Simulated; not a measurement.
# Tl4VMoO8, PBE: a self-consistent calculation at fixed positions

Program: an electronic-structure code (development build), plane waves with its own PAW datasets. The cell is a crystal's, with a point defect. It was generated, and needn't be a real material.

## Input

Lengths are in Å, energies in eV and positions fractional. Keys for the starting density, mixing and convergence are left out.

```yaml
crystal:
  lattice:
    - [5.275773, 3.212683, -0.001371]
    - [5.262703, -3.191167, -0.0022]
    - [0.149657, -0.000738, -8.006722]
  atoms:
    - { symbol: Tl, position: [0.008415, 0.006192, 0.99877] }
    - { symbol: Tl, position: [0.069919, 0.94897, 0.502892] }
    - { symbol: Tl, position: [0.322404, 0.333489, 0.821397] }
    - { symbol: Tl, position: [0.691831, 0.65885, 0.170164] }
    - { symbol: V, position: [0.682621, 0.651386, 0.691662] }
    - { symbol: Mo, position: [0.371072, 0.303098, 0.316871] }
    - { symbol: O, position: [0.639747, 0.744051, 0.479567] }
    - { symbol: O, position: [0.255438, 0.367016, 0.509591] }
    - { symbol: O, position: [0.797378, 0.347121, 0.708009] }
    - { symbol: O, position: [0.667858, 0.215712, 0.288166] }
    - { symbol: O, position: [0.883151, 0.719671, 0.788735] }
    - { symbol: O, position: [0.26685, 0.102543, 0.216056] }
    - { symbol: O, position: [0.396778, 0.773236, 0.80282] }
    - { symbol: O, position: [0.230832, 0.595344, 0.210231] }
kpoints:
  mp_grid: { grid: [4, 4, 3], shift: [0.0, 0.5, 0.0] }
magnetization:
  spin_polarized: false
scf:
  occupations: { method: fermi_dirac }
  lower_state_search: "off"
hamiltonian:
  pseudopotentials: { kind: paw }
  xc: pbe
basis:
  ecutwfc: 420
```

## Result

- Free energy: -58185.2736 eV per cell, -4156.0910 eV per atom (its zero depends on the PAW datasets)
- Energy extrapolated to zero smearing: -58185.1739 eV per cell
- Valence electrons: 127
- k-points at the start of the run: 24
- Spin: not polarised

Electrons near each atom are the smooth valence density's integral over a sphere (radii in Å: Tl 1.40, V 1.40, Mo 1.40, O 0.95). The spheres may overlap, only waves up to 11 Å⁻¹ are summed, and the values aren't ionic charges.

| Atom | Electrons |
|---|---|
| Tl 1 | 11.08 |
| Tl 2 | 11.08 |
| Tl 3 | 11.10 |
| Tl 4 | 11.09 |
| V 5 | 14.64 |
| Mo 6 | 14.90 |
| O 7 | 5.59 |
| O 8 | 5.83 |
| O 9 | 5.64 |
| O 10 | 5.82 |
| O 11 | 5.65 |
| O 12 | 5.64 |
| O 13 | 5.56 |
| O 14 | 5.65 |

Long-wave Fourier components of the smooth valence density, as its integral over the cell times exp(-iG·r), in electrons:

| h k l | d, Å | Re | Im |
|---|---|---|---|
| 0 0 1 | 8.007 | -7.26 | -0.28 |
| 1 0 0 | 5.482 | -5.75 | -4.54 |
| 0 1 0 | 5.463 | -6.93 | 3.26 |
| 1 1 0 | 5.268 | -5.41 | -2.69 |
| 1 0 1 | 4.544 | -5.16 | 6.14 |
| 0 1 1 | 4.534 | -8.95 | -4.50 |
| 1 0 -1 | 4.503 | 15.5 | -6.25 |
| 0 1 -1 | 4.491 | 16.0 | 8.31 |
| 1 1 1 | 4.440 | 16.0 | -1.90 |
| 1 1 -1 | 4.363 | -7.25 | 0.25 |
| 0 0 2 | 4.003 | -22.9 | 1.37 |
| 1 0 2 | 3.248 | 37.3 | -11.4 |
| 0 1 2 | 3.245 | 37.3 | 7.86 |
| 1 0 -2 | 3.218 | 5.94 | -0.33 |

This state isn't known to be the ground state.
